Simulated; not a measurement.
# Pb2Ti2O6, r2SCAN +U: a self-consistent calculation at fixed positions

Program: an electronic-structure code (development build), plane waves with its own PAW datasets. The cell matches entry 9011193 of the Crystallography Open Database, at 1.043 times its volume per atom.

## Input

Lengths are in Å, energies in eV and positions fractional. Keys for the starting density, mixing and convergence are left out.

```yaml
crystal:
  lattice:
    - [4.02642366, 4.02642366, 0.0]
    - [4.02642366, -4.02642366, 0.0]
    - [0.0, 0.0, 4.02642366]
  atoms:
    - { symbol: Pb, position: [0.0, 0.0, 0.0] }
    - { symbol: Pb, position: [0.5, 0.5, 0.0] }
    - { symbol: Ti, position: [0.0, 0.5, 0.5] }
    - { symbol: Ti, position: [0.5, 0.0, 0.5] }
    - { symbol: O, position: [0.0, 0.5, 0.0] }
    - { symbol: O, position: [0.5, 0.0, 0.0] }
    - { symbol: O, position: [0.25, 0.25, 0.5] }
    - { symbol: O, position: [0.75, 0.75, 0.5] }
    - { symbol: O, position: [0.25, 0.75, 0.5] }
    - { symbol: O, position: [0.75, 0.25, 0.5] }
kpoints:
  mp_grid: { grid: [3, 3, 5], shift: [0.0, 0.0, 0.0] }
magnetization:
  spin_polarized: false
scf:
  occupations: { method: gaussian, width: 0.0568 }
hamiltonian:
  pseudopotentials: { kind: paw }
  xc: r2scan
  hubbard:
    projectors: all-electron-ortho-atomic
    sites: [{ species: Ti, l: d, u_eff: 1.66 }]
basis:
  ecutwfc: 500
```

## Result

- Free energy: -32268.4320 eV per cell, -3226.8432 eV per atom (its zero depends on the PAW datasets)
- Energy extrapolated to zero smearing: -32268.4320 eV per cell
- Valence electrons: 88
- k-points at the start of the run: 9
- Spin: not polarised

Electrons near each atom are the smooth valence density's integral over a sphere (radii in Å: Pb 1.40, Ti 1.40, O 0.95). The spheres may overlap, only waves up to 11 Å⁻¹ are summed, and the values aren't ionic charges.

| Atom | Electrons |
|---|---|
| Pb 1 | 11.73 |
| Pb 2 | 11.73 |
| Ti 3 | 11.44 |
| Ti 4 | 11.44 |
| O 5 | 5.70 |
| O 6 | 5.70 |
| O 7 | 5.70 |
| O 8 | 5.70 |
| O 9 | 5.70 |
| O 10 | 5.70 |

Eigenvalues of the Hubbard occupation matrices (for one spin):

- Ti 3 3d: 0.17 0.17 0.17 0.28 0.28
- Ti 4 3d: 0.17 0.17 0.17 0.28 0.28

Long-wave Fourier components of the smooth valence density, as its integral over the cell times exp(-iG·r), in electrons:

| h k l | d, Å | Re | Im |
|---|---|---|---|
| 0 0 1 | 4.026 | -8.64 | 0.00 |
| 1 1 0 | 4.026 | -8.64 | 0.00 |
| 1 -1 0 | 4.026 | -8.64 | 0.00 |
| 0 2 0 | 2.847 | 18.9 | 0.00 |
| 1 1 1 | 2.847 | 18.9 | 0.00 |
| 1 1 -1 | 2.847 | 18.9 | 0.00 |
| 1 -1 1 | 2.847 | 18.9 | 0.00 |
| 1 -1 -1 | 2.847 | 18.9 | 0.00 |
| 2 0 0 | 2.847 | 18.9 | 0.00 |
| 0 2 1 | 2.325 | 21.7 | 0.00 |
| 0 2 -1 | 2.325 | 21.7 | 0.00 |
| 2 0 1 | 2.325 | 21.7 | 0.00 |
| 2 0 -1 | 2.325 | 21.7 | 0.00 |
| 0 0 2 | 2.013 | 36.7 | 0.00 |

This state isn't known to be the ground state.
